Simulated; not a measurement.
# Li4Hg4, r2SCAN: a self-consistent calculation at fixed positions

Program: an electronic-structure code (development build), plane waves with its own PAW datasets. The cell is strained, with displaced atoms. It was generated, and needn't be a real material.

## Input

Lengths are in Å, energies in eV and positions fractional. Keys for the starting density, mixing and convergence are left out.

```yaml
crystal:
  lattice:
    - [6.658222, 3.34255, -0.004338]
    - [0.004472, 6.676155, 0.013661]
    - [-0.005584, 0.00683, 3.322125]
  atoms:
    - { symbol: Li, position: [0.011015, 0.970241, 0.012056] }
    - { symbol: Li, position: [0.020961, 0.535079, 0.069131] }
    - { symbol: Li, position: [0.492622, 0.242688, 0.939783] }
    - { symbol: Li, position: [0.481777, 0.743218, 0.979004] }
    - { symbol: Hg, position: [0.207563, 0.139865, 0.533127] }
    - { symbol: Hg, position: [0.250323, 0.635072, 0.522211] }
    - { symbol: Hg, position: [0.73221, 0.384508, 0.455497] }
    - { symbol: Hg, position: [0.748705, 0.880365, 0.529014] }
kpoints:
  mp_grid: { grid: [3, 3, 5], shift: [0.0, 0.5, 0.5] }
magnetization:
  spin_polarized: false
scf:
  occupations: { method: fermi_dirac }
  lower_state_search: "off"
hamiltonian:
  pseudopotentials: { kind: paw }
  xc: r2scan
basis:
  ecutwfc: 500
```

## Result

- Free energy: -56134.6673 eV per cell, -7016.8334 eV per atom (its zero depends on the PAW datasets)
- Energy extrapolated to zero smearing: -56134.6404 eV per cell
- Valence electrons: 92
- k-points at the start of the run: 23
- Spin: not polarised

Electrons near each atom are the smooth valence density's integral over a sphere (radii in Å: Li 1.40, Hg 1.40). The spheres may overlap, only waves up to 11 Å⁻¹ are summed, and the values aren't ionic charges.

| Atom | Electrons |
|---|---|
| Li 1 | 2.79 |
| Li 2 | 2.76 |
| Li 3 | 2.67 |
| Li 4 | 2.72 |
| Hg 5 | 18.60 |
| Hg 6 | 18.67 |
| Hg 7 | 18.59 |
| Hg 8 | 18.61 |

Long-wave Fourier components of the smooth valence density, as the integral over the cell of the density times exp(-iG·r), in electrons:

| h k l | d, Å | Re | Im |
|---|---|---|---|
| 1 0 0 | 6.656 | 2.55 | -0.42 |
| 1 1 0 | 5.971 | 4.35 | -0.62 |
| 0 1 0 | 5.964 | -0.67 | 1.02 |
| 2 1 0 | 3.698 | -6.15 | -3.28 |
| 1 -1 0 | 3.693 | 3.62 | 1.73 |
| 1 2 0 | 3.338 | -46.8 | 1.77 |
| 2 0 0 | 3.328 | -44.4 | -10.3 |
| 0 0 1 | 3.322 | -45.6 | 3.43 |
| 2 2 0 | 2.986 | -2.32 | -2.47 |
| 0 2 0 | 2.982 | -1.82 | -0.22 |
| 1 0 -1 | 2.976 | -7.09 | 0.08 |
| 1 0 1 | 2.968 | 3.56 | -1.48 |
| 0 1 1 | 2.909 | -1.90 | 5.81 |
| 1 1 1 | 2.906 | -5.35 | -2.01 |

This state isn't known to be the ground state.
